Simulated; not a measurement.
# NaBiCs2Cl6, BLYP: a self-consistent calculation at fixed positions

Program: an electronic-structure code (development build), plane waves with its own PAW datasets. The cell matches entry 4002957 of the Crystallography Open Database, at 1.017 times its volume per atom.

## Input

Lengths are in Å, energies in eV and positions fractional. Keys for the starting density, mixing and convergence are left out.

```yaml
crystal:
  lattice:
    - [0.0, 5.451309, 5.451309]
    - [5.451309, 0.0, 5.451309]
    - [5.451309, 5.451309, 0.0]
  atoms:
    - { symbol: Na, position: [0.0, 0.0, 0.0] }
    - { symbol: Bi, position: [0.5, 0.5, 0.5] }
    - { symbol: Cs, position: [0.25, 0.25, 0.25] }
    - { symbol: Cs, position: [0.75, 0.75, 0.75] }
    - { symbol: Cl, position: [0.7477, 0.2523, 0.2523] }
    - { symbol: Cl, position: [0.2523, 0.7477, 0.2523] }
    - { symbol: Cl, position: [0.2523, 0.7477, 0.7477] }
    - { symbol: Cl, position: [0.7477, 0.2523, 0.7477] }
    - { symbol: Cl, position: [0.2523, 0.2523, 0.7477] }
    - { symbol: Cl, position: [0.7477, 0.7477, 0.2523] }
kpoints:
  mp_grid: { grid: [3, 3, 3], shift: [0.0, 0.0, 0.0] }
magnetization:
  spin_polarized: false
scf:
  occupations: { method: fermi_dirac, width: 0.0136 }
  lower_state_search: "off"
hamiltonian:
  pseudopotentials: { kind: paw }
  xc: blyp
basis:
  ecutwfc: 420
```

## Result

- Free energy: -31817.5793 eV per cell, -3181.7579 eV per atom (its zero depends on the PAW datasets)
- Energy extrapolated to zero smearing: -31817.5793 eV per cell
- Valence electrons: 84
- k-points at the start of the run: 4
- Spin: not polarised

Electrons near each atom are the smooth valence density's integral over a sphere (radii in Å: Na 1.40, Bi 1.40, Cs 1.40, Cl 1.28). The spheres may overlap, only waves up to 11 Å⁻¹ are summed, and the values aren't ionic charges.

| Atom | Electrons |
|---|---|
| Na 1 | 8.28 |
| Bi 2 | 12.57 |
| Cs 3 | 6.66 |
| Cs 4 | 6.66 |
| Cl 5 | 6.22 |
| Cl 6 | 6.22 |
| Cl 7 | 6.22 |
| Cl 8 | 6.22 |
| Cl 9 | 6.22 |
| Cl 10 | 6.22 |

Long-wave Fourier components of the smooth valence density, as its integral over the cell times exp(-iG·r), in electrons:

| h k l | d, Å | Re | Im |
|---|---|---|---|
| 0 0 1 | 6.295 | -4.81 | 0.00 |
| 0 1 0 | 6.295 | -4.81 | 0.00 |
| 1 0 0 | 6.295 | -4.81 | 0.00 |
| 1 1 1 | 6.295 | -4.81 | 0.00 |
| 0 1 1 | 5.451 | 18.9 | 0.00 |
| 1 0 1 | 5.451 | 18.9 | 0.00 |
| 1 1 0 | 5.451 | 18.9 | 0.00 |
| 0 1 -1 | 3.855 | 16.4 | 0.00 |
| 1 0 -1 | 3.855 | 16.4 | 0.00 |
| 1 1 2 | 3.855 | 16.4 | 0.00 |
| 1 -1 0 | 3.855 | 16.4 | 0.00 |
| 1 2 1 | 3.855 | 16.4 | 0.00 |
| 2 1 1 | 3.855 | 16.4 | 0.00 |
| 0 1 2 | 3.287 | -1.54 | 0.00 |

This state isn't known to be the ground state.
